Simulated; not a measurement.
# K2F2Br2O, a composed functional: a self-consistent calculation at fixed positions

Program: an electronic-structure code (development build), plane waves with its own PAW datasets. The cell is a crystal's, with a point defect. It was generated, and needn't be a real material.

## Input

Lengths are in Å, energies in eV and positions fractional. Keys for the starting density, mixing and convergence are left out.

```yaml
crystal:
  lattice:
    - [4.306782, -0.037312, -0.000155]
    - [-0.037312, 4.298292, 0.015054]
    - [-0.000273, 0.02654, 7.64596]
  atoms:
    - { symbol: K, position: [0.286962, 0.260637, 0.194758] }
    - { symbol: K, position: [0.752085, 0.759761, 0.764999] }
    - { symbol: F, position: [0.261157, 0.766001, 0.013323] }
    - { symbol: F, position: [0.774575, 0.23496, 0.997596] }
    - { symbol: Br, position: [0.270021, 0.263583, 0.629745] }
    - { symbol: Br, position: [0.754, 0.747934, 0.362583] }
    - { symbol: O, position: [0.249145, 0.663553, 0.478993] }
kpoints:
  mp_grid: { grid: [4, 4, 3], shift: [0.0, 0.0, 0.5] }
magnetization:
  spin_polarized: false
scf:
  occupations: { method: methfessel_paxton, width: 0.0158 }
  lower_state_search: "off"
hamiltonian:
  pseudopotentials: { kind: paw }
  xc: { exchange: { pbe: 0.84, rpbe: 0.16 }, correlation: pbesol }
basis:
  ecutwfc: 420
```

## Result

- Free energy: -10853.8160 eV per cell, -1550.5451 eV per atom (its zero depends on the PAW datasets)
- Energy extrapolated to zero smearing: -10853.8156 eV per cell
- Valence electrons: 52
- k-points at the start of the run: 26
- Spin: not polarised

Electrons near each atom are the smooth valence density's integral over a sphere (radii in Å: K 1.40, F 0.96, Br 1.40, O 0.95). The spheres may overlap, only waves up to 11 Å⁻¹ are summed, and the values aren't ionic charges.

| Atom | Electrons |
|---|---|
| K 1 | 7.90 |
| K 2 | 7.86 |
| F 3 | 6.58 |
| F 4 | 6.59 |
| Br 5 | 5.97 |
| Br 6 | 5.89 |
| O 7 | 5.34 |

Long-wave Fourier components of the smooth valence density, as its integral over the cell times exp(-iG·r), in electrons:

| h k l | d, Å | Re | Im |
|---|---|---|---|
| 0 0 1 | 7.646 | 3.55 | -1.03 |
| 1 0 0 | 4.306 | -1.30 | -4.84 |
| 0 1 0 | 4.298 | -1.92 | 4.30 |
| 0 0 2 | 3.823 | 5.58 | -2.37 |
| 0 1 1 | 3.758 | -0.98 | -4.68 |
| 1 0 1 | 3.752 | -6.70 | 4.41 |
| 1 0 -1 | 3.752 | 7.31 | 2.38 |
| 0 1 -1 | 3.735 | 8.51 | -6.27 |
| 1 -1 0 | 3.069 | 1.35 | 2.65 |
| 1 1 0 | 3.016 | -0.81 | 3.51 |
| 0 1 2 | 2.866 | -9.66 | 1.91 |
| 1 0 2 | 2.859 | -7.58 | -4.17 |
| 1 0 -2 | 2.859 | 10.1 | -6.53 |
| 1 -1 -1 | 2.853 | -7.54 | -2.08 |

This state isn't known to be the ground state.
